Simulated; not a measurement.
# Pd2YbSi2, HSE06: a self-consistent calculation at fixed positions

Program: an electronic-structure code (development build), plane waves with its own PAW datasets. The cell is strained, with displaced atoms. It was generated, and needn't be a real material.

## Input

Lengths are in Å, energies in eV and positions fractional. Keys for the starting density, mixing and convergence are left out.

```yaml
crystal:
  lattice:
    - [-0.009714, 4.093579, -0.016748]
    - [4.173348, -0.009714, 0.037179]
    - [2.037029, 2.062108, -4.976033]
  atoms:
    - { symbol: Pd, position: [0.714325, 0.28743, 0.501595] }
    - { symbol: Pd, position: [0.242513, 0.783938, 0.494945] }
    - { symbol: Yb, position: [0.962103, 0.007549, 0.035475] }
    - { symbol: Si, position: [0.346531, 0.349491, 0.260044] }
    - { symbol: Si, position: [0.634599, 0.62685, 0.719821] }
kpoints:
  mp_grid: { grid: [3, 3, 2], shift: [0, 0, 0] }
magnetization:
  spin_polarized: false
scf:
  occupations: { method: fermi_dirac }
hamiltonian:
  pseudopotentials: { kind: paw }
  xc: hse06
basis:
  ecutwfc: 420
```

## Result

The hybrid ran on the mesh above. Its free energy and density were then corrected to a 5×5×4 mesh, by adding the change that a PBE run showed between the two meshes.

- Free energy: -29020.4177 eV per cell, -5804.0835 eV per atom (its zero depends on the PAW datasets)
- Valence electrons: 68
- k-points at the start of the run: 10
- Spin: not polarised

Electrons near each atom are the smooth valence density's integral over a sphere (radii in Å: Pd 1.40, Yb 1.40, Si 1.40). The spheres may overlap, only waves up to 11 Å⁻¹ are summed, and the values aren't ionic charges.

| Atom | Electrons |
|---|---|
| Pd 1 | 17.80 |
| Pd 2 | 17.80 |
| Yb 3 | 22.11 |
| Si 4 | 3.78 |
| Si 5 | 3.90 |

Long-wave Fourier components of the smooth valence density, as its integral over the cell times exp(-iG·r), in electrons:

| h k l | d, Å | Re | Im |
|---|---|---|---|
| 0 0 1 | 4.986 | -11.1 | -4.91 |
| 0 1 0 | 3.874 | 16.1 | -1.01 |
| 0 1 1 | 3.825 | 16.4 | -5.52 |
| 1 0 1 | 3.797 | 17.9 | 0.24 |
| 1 0 0 | 3.776 | 13.4 | 3.92 |
| 1 -1 0 | 2.929 | -3.77 | -3.55 |
| 1 1 1 | 2.916 | -4.59 | 1.68 |
| 0 1 -1 | 2.623 | 15.8 | 2.72 |
| 1 0 2 | 2.591 | 14.7 | -3.07 |
| 0 1 2 | 2.577 | 13.0 | -6.65 |
| 1 0 -1 | 2.570 | 16.6 | 6.91 |
| 1 -1 1 | 2.546 | 33.3 | 8.22 |
| 1 1 0 | 2.524 | 34.0 | 0.96 |
| 1 1 2 | 2.509 | 33.9 | -5.09 |

This state isn't known to be the ground state.
